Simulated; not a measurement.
# U2P2, PBE +U: a self-consistent calculation at fixed positions

Program: an electronic-structure code (development build), plane waves with its own PAW datasets. The cell matches entry 9008759 of the Crystallography Open Database, at 1.009 times its volume per atom.

## Input

Lengths are in Å, energies in eV and positions fractional. Keys for the starting density, mixing and convergence are left out.

```yaml
crystal:
  lattice:
    - [2.80287851, 2.80287851, 5.60575703]
    - [-2.80287851, 2.80287851, 0.0]
    - [2.80287851, 2.80287851, 0.0]
  atoms:
    - { symbol: U, position: [0.0, 0.0, 0.0], spin: 2.0 }
    - { symbol: U, position: [0.5, 0.5, 0.0], spin: 2.0 }
    - { symbol: P, position: [0.0, 0.5, 0.5] }
    - { symbol: P, position: [0.5, 0.0, 0.5] }
kpoints:
  mp_grid: { grid: [3, 5, 6], shift: [0.5, 0.0, 0.0] }
magnetization:
  spin_polarized: true
scf:
  occupations: { method: fermi_dirac }
hamiltonian:
  pseudopotentials: { kind: paw }
  xc: pbe
  hubbard:
    projectors: all-electron-ortho-atomic
    sites: [{ species: U, l: f, u_eff: 6.19 }]
basis:
  ecutwfc: 420
```

## Result

- Free energy: -29691.9740 eV per cell, -7422.9935 eV per atom (its zero depends on the PAW datasets)
- Energy extrapolated to zero smearing: -29691.9631 eV per cell
- Valence electrons: 38
- k-points at the start of the run: 46 (the crystal's symmetry wasn't imposed)
- Spin: collinear
- Total spin moment of the cell: about 5.8 μB

Electrons near each atom are the smooth valence density's integral over a sphere (radii in Å: U 1.40, P 1.39). The spheres may overlap, only waves up to 11 Å⁻¹ are summed, and the values aren't ionic charges. The spin moments are the program's own, from other spheres that don't overlap.

| Atom | Electrons | Spin moment, μB |
|---|---|---|
| U 1 | 11.03 | 2.54 |
| U 2 | 11.03 | 2.54 |
| P 3 | 4.86 | -0.09 |
| P 4 | 4.86 | -0.09 |

Long-wave Fourier components of the smooth valence density, as the integral over the cell of the density times exp(-iG·r), in electrons:

| h k l | d, Å | Re | Im |
|---|---|---|---|
| 0 0 1 | 3.236 | 8.17 | 0.00 |
| 2 0 1 | 3.236 | 8.17 | 0.00 |
| 1 1 0 | 3.236 | 8.17 | 0.00 |
| 1 -1 0 | 3.236 | 8.17 | 0.00 |
| 2 0 0 | 2.803 | 13.1 | 0.00 |
| 1 1 1 | 2.803 | 13.1 | 0.00 |
| 1 -1 1 | 2.803 | 13.1 | 0.00 |
| 1 1 -1 | 1.982 | 4.67 | 0.00 |
| 1 -1 -1 | 1.982 | 4.67 | 0.00 |
| 3 1 1 | 1.982 | 4.67 | 0.00 |
| 3 -1 1 | 1.982 | 4.67 | 0.00 |
| 2 0 2 | 1.982 | 4.67 | 0.00 |
| 0 2 0 | 1.982 | 4.67 | 0.00 |
| 2 0 -1 | 1.690 | 2.23 | 0.00 |

This state isn't known to be the ground state. An open f shell has many self-consistent states, and a run often ends in a higher one.
